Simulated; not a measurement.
# Pd2O2Bi6, a composed functional: a self-consistent calculation at fixed positions

Program: an electronic-structure code (development build), plane waves with its own PAW datasets. The cell is a known structure type with other elements put in, at an estimated volume. It was generated, and needn't be a real material.

## Input

Lengths are in Å, energies in eV and positions fractional. Keys for the starting density, mixing and convergence are left out.

```yaml
crystal:
  lattice:
    - [6.99797152, 0.0, 0.0]
    - [-3.49898626, 6.06042253, 0.0]
    - [0.0, 0.0, 6.30979338]
  atoms:
    - { symbol: Pd, position: [0.6667, 0.3333, 0.25] }
    - { symbol: Pd, position: [0.3334, 0.6667, 0.75] }
    - { symbol: O, position: [0.0, 0.0, 0.0] }
    - { symbol: O, position: [0.0, 0.0, 0.5] }
    - { symbol: Bi, position: [0.1598, 0.3196, 0.25] }
    - { symbol: Bi, position: [0.8402, 0.1598, 0.75] }
    - { symbol: Bi, position: [0.6804, 0.8402, 0.25] }
    - { symbol: Bi, position: [0.8402, 0.6804, 0.75] }
    - { symbol: Bi, position: [0.1598, 0.8402, 0.25] }
    - { symbol: Bi, position: [0.3196, 0.1598, 0.75] }
kpoints:
  mp_grid: { grid: [3, 3, 3], shift: [0.0, 0.0, 0.5] }
magnetization:
  spin_polarized: false
scf:
  occupations: { method: cold, width: 0.0151 }
  lower_state_search: "off"
hamiltonian:
  pseudopotentials: { kind: paw }
  xc: { exchange: { rpw86: 0.57, rpbe: 0.43 }, correlation: lda }
basis:
  ecutwfc: 420
```

## Result

- Free energy: -90562.4480 eV per cell, -9056.2448 eV per atom (its zero depends on the PAW datasets)
- Energy extrapolated to zero smearing: -90562.4478 eV per cell
- Valence electrons: 138
- k-points at the start of the run: 8
- Spin: not polarised

Electrons near each atom are the smooth valence density's integral over a sphere (radii in Å: Pd 1.40, O 0.95, Bi 1.40). The spheres may overlap, only waves up to 11 Å⁻¹ are summed, and the values aren't ionic charges.

| Atom | Electrons |
|---|---|
| Pd 1 | 16.97 |
| Pd 2 | 16.97 |
| O 3 | 5.62 |
| O 4 | 5.62 |
| Bi 5 | 12.68 |
| Bi 6 | 12.68 |
| Bi 7 | 12.68 |
| Bi 8 | 12.68 |
| Bi 9 | 12.68 |
| Bi 10 | 12.68 |

Long-wave Fourier components of the smooth valence density, as its integral over the cell times exp(-iG·r), in electrons:

| h k l | d, Å | Re | Im |
|---|---|---|---|
| 0 1 0 | 6.060 | 11.2 | 0.00 |
| 1 0 0 | 6.060 | 11.2 | 0.01 |
| 1 -1 0 | 6.060 | 11.2 | 0.01 |
| 0 1 1 | 4.371 | -8.56 | 0.00 |
| 0 1 -1 | 4.371 | 8.56 | 0.00 |
| 1 -1 1 | 4.371 | -8.55 | 0.01 |
| 1 -1 -1 | 4.371 | 8.55 | -0.01 |
| 1 0 1 | 4.371 | 8.55 | -0.01 |
| 1 0 -1 | 4.371 | -8.55 | 0.01 |
| 1 -2 0 | 3.499 | 17.9 | -0.01 |
| 1 1 0 | 3.499 | 17.9 | -0.01 |
| 2 -1 0 | 3.499 | 17.9 | -0.02 |
| 0 0 2 | 3.155 | -65.0 | 0.00 |
| 0 2 0 | 3.030 | -26.4 | 0.00 |

This state isn't known to be the ground state.
